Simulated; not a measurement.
# H2S, PBE0: a self-consistent calculation at fixed positions

Program: an electronic-structure code (development build), plane waves with its own PAW datasets. The cell is a known structure type with other elements put in, at an estimated volume, with no exact symmetry. It was generated, and needn't be a real material.

## Input

Lengths are in Å, energies in eV and positions fractional. Keys for the starting density, mixing and convergence are left out.

```yaml
crystal:
  lattice:
    - [0.06717819, 2.84285663, 2.83626245]
    - [2.80592762, 0.06402117, 2.83942048]
    - [2.82663318, 2.86671921, 0.04331561]
  atoms:
    - { symbol: H, position: [0.221139, 0.187725, 0.298065] }
    - { symbol: H, position: [0.704094, 0.772848, 0.798914] }
    - { symbol: S, position: [0.992511, 0.019162, 0.005811] }
kpoints:
  mp_grid: { grid: [3, 3, 3], shift: [0, 0, 0] }
magnetization:
  spin_polarized: false
scf:
  occupations: { method: fermi_dirac, width: 0.0667 }
hamiltonian:
  pseudopotentials: { kind: paw }
  xc: pbe0
basis:
  ecutwfc: 420
```

## Result

The hybrid ran on the mesh above. Its free energy and density were then corrected to a 6×6×6 mesh, by adding the change that a PBE run showed between the two meshes.

- Free energy: -929.8620 eV per cell, -309.9540 eV per atom (its zero depends on the PAW datasets)
- Valence electrons: 8
- k-points at the start of the run: 14
- Spin: not polarised

Electrons near each atom are the smooth valence density's integral over a sphere (radii in Å: H 0.66, S 1.32). The spheres may overlap, only waves up to 11 Å⁻¹ are summed, and the values aren't ionic charges.

| Atom | Electrons |
|---|---|
| H 1 | 0.35 |
| H 2 | 0.35 |
| S 3 | 4.91 |

Long-wave Fourier components of the smooth valence density, as the integral over the cell of the density times exp(-iG·r), in electrons:

| h k l | d, Å | Re | Im |
|---|---|---|---|
| 1 1 1 | 3.308 | 2.73 | -0.35 |
| 0 0 1 | 3.241 | 2.87 | -0.09 |
| 0 1 0 | 3.210 | 3.01 | -0.30 |
| 1 0 0 | 3.204 | 2.76 | 0.10 |
| 1 0 1 | 2.821 | 1.38 | 0.09 |
| 1 1 0 | 2.816 | 1.43 | -0.55 |
| 0 1 1 | 2.781 | 1.33 | -0.17 |
| 1 1 2 | 2.012 | 1.22 | -0.27 |
| 2 1 1 | 2.007 | 1.25 | 0.16 |
| 1 2 1 | 1.995 | 1.12 | -0.03 |
| 0 1 -1 | 1.979 | 1.11 | 0.20 |
| 1 0 -1 | 1.963 | 1.08 | 0.38 |
| 1 -1 0 | 1.951 | 1.03 | 0.16 |
| 2 1 2 | 1.723 | 0.35 | 0.01 |

This state isn't known to be the ground state.
